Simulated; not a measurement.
# BaMn2O3, HSE06: a self-consistent calculation at fixed positions

Program: an electronic-structure code (development build), plane waves with its own PAW datasets. The cell is strained, with displaced atoms. It was generated, and needn't be a real material.

## Input

Lengths are in Å, energies in eV and positions fractional. Keys for the starting density, mixing and convergence are left out.

```yaml
crystal:
  lattice:
    - [-0.086301, 0.040173, 3.402674]
    - [0.093, -4.275011, -0.049594]
    - [5.322653, 2.001121, -1.80977]
  atoms:
    - { symbol: Ba, position: [0.508339, 0.974666, 0.006383], spin: 0.0 }
    - { symbol: Mn, position: [0.163513, 0.650905, 0.383094], spin: 4.5 }
    - { symbol: Mn, position: [0.789393, 0.358718, 0.646414], spin: 4.5 }
    - { symbol: O, position: [0.235709, 0.119531, 0.424803], spin: 0.0 }
    - { symbol: O, position: [0.770153, 0.820551, 0.605879], spin: 0.0 }
    - { symbol: O, position: [0.99186, 0.459872, 0.980633], spin: 0.0 }
kpoints:
  mp_grid: { grid: [6, 5, 4], shift: [0, 0, 0] }
magnetization:
  spin_polarized: true
scf:
  occupations: { method: fermi_dirac }
hamiltonian:
  pseudopotentials: { kind: paw }
  xc: hse06
basis:
  ecutwfc: 420
```

## Result

- Free energy: -15455.6793 eV per cell, -2575.9465 eV per atom (its zero depends on the PAW datasets)
- Energy extrapolated to zero smearing: -15455.6792 eV per cell
- Valence electrons: 58
- k-points at the start of the run: 62
- Spin: collinear
- Total spin moment of the cell: about 0.0 μB

Electrons near each atom are the smooth valence density's integral over a sphere (radii in Å: Ba 1.40, Mn 1.40, O 0.95). The spheres may overlap, only waves up to 11 Å⁻¹ are summed, and the values aren't ionic charges. The spin moments are the program's own, from other spheres that don't overlap.

| Atom | Electrons | Spin moment, μB |
|---|---|---|
| Ba 1 | 7.47 | 0.01 |
| Mn 2 | 14.52 | -3.84 |
| Mn 3 | 15.01 | 3.58 |
| O 4 | 5.76 | 0.04 |
| O 5 | 5.76 | -0.02 |
| O 6 | 5.80 | 0.03 |

Long-wave Fourier components of the smooth valence density, as its integral over the cell times exp(-iG·r), in electrons:

| h k l | d, Å | Re | Im |
|---|---|---|---|
| 0 0 1 | 5.317 | -14.5 | 2.97 |
| 0 1 0 | 4.023 | -8.22 | 1.11 |
| 0 1 -1 | 3.906 | -4.82 | -0.06 |
| 1 0 -1 | 3.285 | 13.9 | 2.20 |
| 1 0 0 | 3.192 | 10.2 | 1.65 |
| 0 1 1 | 2.787 | 10.4 | -4.43 |
| 1 -1 0 | 2.688 | -18.1 | -3.41 |
| 0 1 -2 | 2.672 | 10.6 | 1.58 |
| 0 0 2 | 2.659 | 8.64 | 0.44 |
| 1 1 -1 | 2.632 | -17.0 | -2.86 |
| 1 0 -2 | 2.517 | -21.8 | -7.77 |
| 1 -1 -1 | 2.466 | -1.29 | 4.29 |
| 1 0 1 | 2.395 | -19.7 | 0.45 |
| 1 1 -2 | 2.370 | 1.76 | 1.29 |

This state isn't known to be the ground state.
